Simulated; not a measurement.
# RbBr, r2SCAN: a self-consistent calculation at fixed positions

Program: an electronic-structure code (development build), plane waves with its own PAW datasets. The cell is a known structure type with other elements put in, then strained and with its atoms displaced. It was generated, and needn't be a real material.

## Input

Lengths are in Å, energies in eV and positions fractional. Keys for the starting density, mixing and convergence are left out.

```yaml
crystal:
  lattice:
    - [-0.045004, 3.049537, 3.229209]
    - [3.218923, -0.06104, 3.245245]
    - [3.181078, 3.027728, -0.023196]
  atoms:
    - { symbol: Rb, position: [0.960398, 0.023744, 0.989065] }
    - { symbol: Br, position: [0.499205, 0.494586, 0.507962] }
kpoints:
  mp_grid: { grid: [5, 5, 5], shift: [0.0, 0.5, 0.0] }
magnetization:
  spin_polarized: false
scf:
  occupations: { method: fermi_dirac, width: 0.1109 }
  lower_state_search: "off"
hamiltonian:
  pseudopotentials: { kind: paw }
  xc: r2scan
basis:
  ecutwfc: 500
```

## Result

- Free energy: -6074.3928 eV per cell, -3037.1964 eV per atom (its zero depends on the PAW datasets)
- Energy extrapolated to zero smearing: -6074.3928 eV per cell
- Valence electrons: 16
- k-points at the start of the run: 63
- Spin: not polarised

Electrons near each atom are the smooth valence density's integral over a sphere (radii in Å: Rb 1.40, Br 1.40). The spheres may overlap, only waves up to 11 Å⁻¹ are summed, and the values aren't ionic charges.

| Atom | Electrons |
|---|---|
| Rb 1 | 7.53 |
| Br 2 | 6.21 |

Long-wave Fourier components of the smooth valence density, as its integral over the cell times exp(-iG·r), in electrons:

| h k l | d, Å | Re | Im |
|---|---|---|---|
| 0 1 0 | 3.714 | 1.16 | -0.92 |
| 1 0 0 | 3.688 | 1.06 | 1.26 |
| 0 0 1 | 3.653 | 1.21 | 0.55 |
| 1 1 1 | 3.618 | 1.16 | 0.90 |
| 1 1 0 | 3.249 | 7.98 | 0.59 |
| 0 1 1 | 3.222 | 7.90 | -0.42 |
| 1 0 1 | 3.068 | 7.15 | 1.19 |
| 1 0 -1 | 2.290 | 4.00 | 0.55 |
| 1 2 1 | 2.285 | 4.01 | 0.08 |
| 1 -1 0 | 2.252 | 3.64 | 0.93 |
| 0 1 -1 | 2.245 | 3.74 | -0.42 |
| 2 1 1 | 2.217 | 3.46 | 0.97 |
| 1 1 2 | 2.193 | 3.48 | 0.48 |
| 1 2 0 | 1.958 | 1.09 | -0.13 |

This state isn't known to be the ground state.
